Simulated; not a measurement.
# O4Yb2H2, PBE: a self-consistent calculation at fixed positions

Program: an electronic-structure code (development build), plane waves with its own PAW datasets. The cell is disordered. It was generated, and needn't be a real material.

## Input

Lengths are in Å, energies in eV and positions fractional. Keys for the starting density, mixing and convergence are left out.

```yaml
crystal:
  lattice:
    - [3.378265, 0.072027, 0.640776]
    - [0.444914, 5.442144, 0.666273]
    - [-0.317795, -0.659765, 4.894294]
  atoms:
    - { symbol: O, position: [0.492913, 0.954653, 0.797532] }
    - { symbol: O, position: [0.403982, 0.072978, 0.349362] }
    - { symbol: Yb, position: [0.047245, 0.679003, 0.530272] }
    - { symbol: Yb, position: [0.529569, 0.377092, 0.985532] }
    - { symbol: O, position: [0.718452, 0.817954, 0.065338] }
    - { symbol: O, position: [0.120434, 0.158657, 0.692515] }
    - { symbol: H, position: [0.282304, 0.812154, 0.11459] }
    - { symbol: H, position: [0.728209, 0.068347, 0.526243] }
kpoints:
  mp_grid: { grid: [5, 4, 4], shift: [0.5, 0.0, 0.0] }
magnetization:
  spin_polarized: false
scf:
  occupations: { method: fermi_dirac }
  lower_state_search: "off"
hamiltonian:
  pseudopotentials: { kind: paw }
  xc: pbe
basis:
  ecutwfc: 420
```

## Result

- Free energy: -29882.4729 eV per cell, -3735.3091 eV per atom (its zero depends on the PAW datasets)
- Energy extrapolated to zero smearing: -29882.3726 eV per cell
- Valence electrons: 74
- k-points at the start of the run: 42
- Spin: not polarised

Electrons near each atom are the smooth valence density's integral over a sphere (radii in Å: O 0.95, Yb 1.40, H 0.66). The spheres may overlap, only waves up to 11 Å⁻¹ are summed, and the values aren't ionic charges.

| Atom | Electrons |
|---|---|
| O 1 | 5.51 |
| O 2 | 5.44 |
| Yb 3 | 22.04 |
| Yb 4 | 22.04 |
| O 5 | 5.45 |
| O 6 | 5.49 |
| H 7 | 0.51 |
| H 8 | 0.49 |

Long-wave Fourier components of the smooth valence density, as the integral over the cell of the density times exp(-iG·r), in electrons:

| h k l | d, Å | Re | Im |
|---|---|---|---|
| 0 1 0 | 5.456 | -7.41 | 4.18 |
| 0 0 1 | 4.911 | 1.60 | 8.88 |
| 0 1 -1 | 3.711 | -7.09 | -20.7 |
| 0 1 1 | 3.593 | -4.82 | -20.9 |
| 1 0 0 | 3.388 | -6.69 | -3.41 |
| 1 1 0 | 3.055 | -1.61 | 20.5 |
| 1 0 1 | 2.962 | -29.6 | 16.7 |
| 1 -1 0 | 2.729 | -0.98 | -23.0 |
| 0 2 0 | 2.728 | -7.90 | 1.60 |
| 1 1 1 | 2.708 | 14.1 | -3.97 |
| 1 0 -1 | 2.643 | -32.6 | 8.67 |
| 1 -1 1 | 2.510 | 18.9 | 1.38 |
| 1 1 -1 | 2.494 | 11.5 | -5.60 |
| 0 0 2 | 2.456 | 23.4 | -2.88 |

This state isn't known to be the ground state.
